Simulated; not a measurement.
# S4Cu2Sc2, r2SCAN +U: a self-consistent calculation at fixed positions

Program: an electronic-structure code (development build), plane waves with its own PAW datasets. The cell matches entry 1527295 of the Crystallography Open Database, at 0.978 times its volume per atom.

## Input

Lengths are in Å, energies in eV and positions fractional. Keys for the starting density, mixing and convergence are left out.

```yaml
crystal:
  lattice:
    - [0.0, 6.419298, 0.0]
    - [3.706186, 0.0, 0.0]
    - [0.0, 0.0, 6.053712]
  atoms:
    - { symbol: S, position: [0.33335, 0.99995, 0.776] }
    - { symbol: S, position: [0.83335, 0.49995, 0.776] }
    - { symbol: S, position: [0.16665, 0.50005, 0.2542] }
    - { symbol: S, position: [0.66665, 5.0e-05, 0.2542] }
    - { symbol: Cu, position: [0.33335, 0.99995, 0.4126] }
    - { symbol: Cu, position: [0.83335, 0.49995, 0.4126] }
    - { symbol: Sc, position: [0.0, 0.0, 0.0] }
    - { symbol: Sc, position: [0.5, 0.5, 0.0] }
kpoints:
  mp_grid: { grid: [3, 5, 3], shift: [0.0, 0.5, 0.0] }
magnetization:
  spin_polarized: true
scf:
  occupations: { method: fermi_dirac, width: 0.0121 }
hamiltonian:
  pseudopotentials: { kind: paw }
  xc: r2scan
  hubbard:
    projectors: all-electron-ortho-atomic
    sites: [{ species: Cu, l: d, u_eff: 6.05 }]
    double_counting: amf
basis:
  ecutwfc: 500
```

## Result

- Free energy: -21178.8780 eV per cell, -2647.3597 eV per atom (its zero depends on the PAW datasets)
- Energy extrapolated to zero smearing: -21178.8780 eV per cell
- Valence electrons: 84
- k-points at the start of the run: 23
- Spin: collinear, with every site's spin moment under 0.01 μB

Electrons near each atom are the smooth valence density's integral over a sphere (radii in Å: S 1.32, Cu 1.40, Sc 1.40). The spheres may overlap, only waves up to 11 Å⁻¹ are summed, and the values aren't ionic charges.

| Atom | Electrons |
|---|---|
| S 1 | 5.55 |
| S 2 | 5.55 |
| S 3 | 5.57 |
| S 4 | 5.57 |
| Cu 5 | 18.79 |
| Cu 6 | 18.79 |
| Sc 7 | 9.58 |
| Sc 8 | 9.58 |

Long-wave Fourier components of the smooth valence density, as its integral over the cell times exp(-iG·r), in electrons:

| h k l | d, Å | Re | Im |
|---|---|---|---|
| 0 0 1 | 6.054 | -10.3 | -18.4 |
| 1 1 0 | 3.210 | -7.75 | -26.0 |
| 1 -1 0 | 3.210 | -7.77 | -25.9 |
| 2 0 0 | 3.210 | -7.75 | 26.0 |
| 0 0 2 | 3.027 | 15.5 | 28.1 |
| 1 1 1 | 2.836 | 19.0 | 27.6 |
| 1 1 -1 | 2.836 | 28.2 | 12.7 |
| 1 -1 1 | 2.836 | 19.0 | 27.6 |
| 1 -1 -1 | 2.836 | 28.2 | 12.7 |
| 2 0 1 | 2.836 | 28.2 | -12.7 |
| 2 0 -1 | 2.836 | 19.0 | -27.6 |
| 1 1 2 | 2.202 | 25.7 | -21.2 |
| 1 1 -2 | 2.202 | -13.7 | 1.58 |
| 1 -1 2 | 2.202 | 25.7 | -21.2 |

This state isn't known to be the ground state.
